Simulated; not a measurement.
# K2AlBi5, PBE: a self-consistent calculation at fixed positions

Program: an electronic-structure code (development build), plane waves with its own PAW datasets. The cell is a known structure type with other elements put in, at an estimated volume. It was generated, and needn't be a real material.

## Input

Lengths are in Å, energies in eV and positions fractional. Keys for the starting density, mixing and convergence are left out.

```yaml
crystal:
  lattice:
    - [7.113308, 0.0, 0.0]
    - [0.0, 7.113308, 0.0]
    - [0.0, 0.0, 4.411086]
  atoms:
    - { symbol: K, position: [0.0, 0.5, 0.5] }
    - { symbol: K, position: [0.5, 0.0, 0.5] }
    - { symbol: Al, position: [0.0, 0.0, 0.0] }
    - { symbol: Bi, position: [0.0, 0.0, 0.5] }
    - { symbol: Bi, position: [0.219, 0.219, 0.0] }
    - { symbol: Bi, position: [0.781, 0.219, 0.0] }
    - { symbol: Bi, position: [0.781, 0.781, 0.0] }
    - { symbol: Bi, position: [0.219, 0.781, 0.0] }
kpoints:
  mp_grid: { grid: [3, 3, 4], shift: [0.5, 0.5, 0.5] }
magnetization:
  spin_polarized: false
scf:
  occupations: { method: fermi_dirac, width: 0.1382 }
  lower_state_search: "off"
hamiltonian:
  pseudopotentials: { kind: paw }
  xc: pbe
basis:
  ecutwfc: 420
```

## Result

- Free energy: -65581.0434 eV per cell, -8197.6304 eV per atom (its zero depends on the PAW datasets)
- Energy extrapolated to zero smearing: -65580.8658 eV per cell
- Valence electrons: 96
- k-points at the start of the run: 6
- Spin: not polarised

Electrons near each atom are the smooth valence density's integral over a sphere (radii in Å: K 1.40, Al 1.40, Bi 1.40). The spheres may overlap, only waves up to 11 Å⁻¹ are summed, and the values aren't ionic charges.

| Atom | Electrons |
|---|---|
| K 1 | 7.95 |
| K 2 | 7.95 |
| Al 3 | 4.99 |
| Bi 4 | 13.44 |
| Bi 5 | 13.20 |
| Bi 6 | 13.20 |
| Bi 7 | 13.20 |
| Bi 8 | 13.20 |

Long-wave Fourier components of the smooth valence density, as its integral over the cell times exp(-iG·r), in electrons:

| h k l | d, Å | Re | Im |
|---|---|---|---|
| 0 1 0 | 7.113 | 25.5 | 0.00 |
| 1 0 0 | 7.113 | 25.5 | 0.00 |
| 1 1 0 | 5.030 | 1.11 | 0.00 |
| 1 -1 0 | 5.030 | 1.11 | 0.00 |
| 0 0 1 | 4.411 | 21.2 | 0.00 |
| 0 1 1 | 3.749 | -0.99 | 0.00 |
| 0 1 -1 | 3.749 | -0.99 | 0.00 |
| 1 0 1 | 3.749 | -0.99 | 0.00 |
| 1 0 -1 | 3.749 | -0.99 | 0.00 |
| 0 2 0 | 3.557 | -12.6 | 0.00 |
| 2 0 0 | 3.557 | -12.6 | 0.00 |
| 1 1 1 | 3.316 | 4.37 | 0.00 |
| 1 1 -1 | 3.316 | 4.37 | 0.00 |
| 1 -1 1 | 3.316 | 4.37 | 0.00 |

This state isn't known to be the ground state.
